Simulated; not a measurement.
# CdC, PBE: a self-consistent calculation at fixed positions

Program: an electronic-structure code (development build), plane waves with its own PAW datasets. The cell is a known structure type with other elements put in, then strained and with its atoms displaced. It was generated, and needn't be a real material.

## Input

Lengths are in Å, energies in eV and positions fractional. Keys for the starting density, mixing and convergence are left out.

```yaml
crystal:
  lattice:
    - [3.151146, 0.002815, -0.000839]
    - [0.002815, 3.150894, -0.002075]
    - [-0.000839, -0.002075, 3.152511]
  atoms:
    - { symbol: Cd, position: [0.970906, 0.013657, 0.01826] }
    - { symbol: C, position: [0.497123, 0.530483, 0.495047] }
kpoints:
  mp_grid: { grid: [6, 6, 6], shift: [0.5, 0.5, 0.5] }
magnetization:
  spin_polarized: false
scf:
  occupations: { method: fermi_dirac }
  lower_state_search: "off"
hamiltonian:
  pseudopotentials: { kind: paw }
  xc: pbe
basis:
  ecutwfc: 420
```

## Result

- Free energy: -8501.0069 eV per cell, -4250.5034 eV per atom (its zero depends on the PAW datasets)
- Energy extrapolated to zero smearing: -8500.9803 eV per cell
- Valence electrons: 24
- k-points at the start of the run: 108
- Spin: not polarised

Electrons near each atom are the smooth valence density's integral over a sphere (radii in Å: Cd 1.40, C 1.06). The spheres may overlap, only waves up to 11 Å⁻¹ are summed, and the values aren't ionic charges.

| Atom | Electrons |
|---|---|
| Cd 1 | 18.61 |
| C 2 | 3.18 |

Long-wave Fourier components of the smooth valence density, as its integral over the cell times exp(-iG·r), in electrons:

| h k l | d, Å | Re | Im |
|---|---|---|---|
| 0 0 1 | 3.152 | 11.4 | -1.66 |
| 1 0 0 | 3.151 | 11.2 | 2.48 |
| 0 1 0 | 3.151 | 11.5 | -0.73 |
| 1 1 0 | 2.230 | 11.8 | 0.79 |
| 0 1 -1 | 2.230 | 11.8 | 0.01 |
| 1 0 -1 | 2.229 | 11.4 | 3.06 |
| 1 0 1 | 2.228 | 11.8 | 0.78 |
| 0 1 1 | 2.227 | 11.6 | -2.30 |
| 1 -1 0 | 2.226 | 11.4 | 3.06 |
| 1 1 -1 | 1.822 | 7.25 | 1.88 |
| 1 1 1 | 1.819 | 7.41 | -0.04 |
| 1 -1 1 | 1.819 | 7.33 | 1.07 |
| 1 -1 -1 | 1.818 | 6.82 | 2.92 |
| 0 0 2 | 1.576 | 6.80 | -1.44 |

This state isn't known to be the ground state.
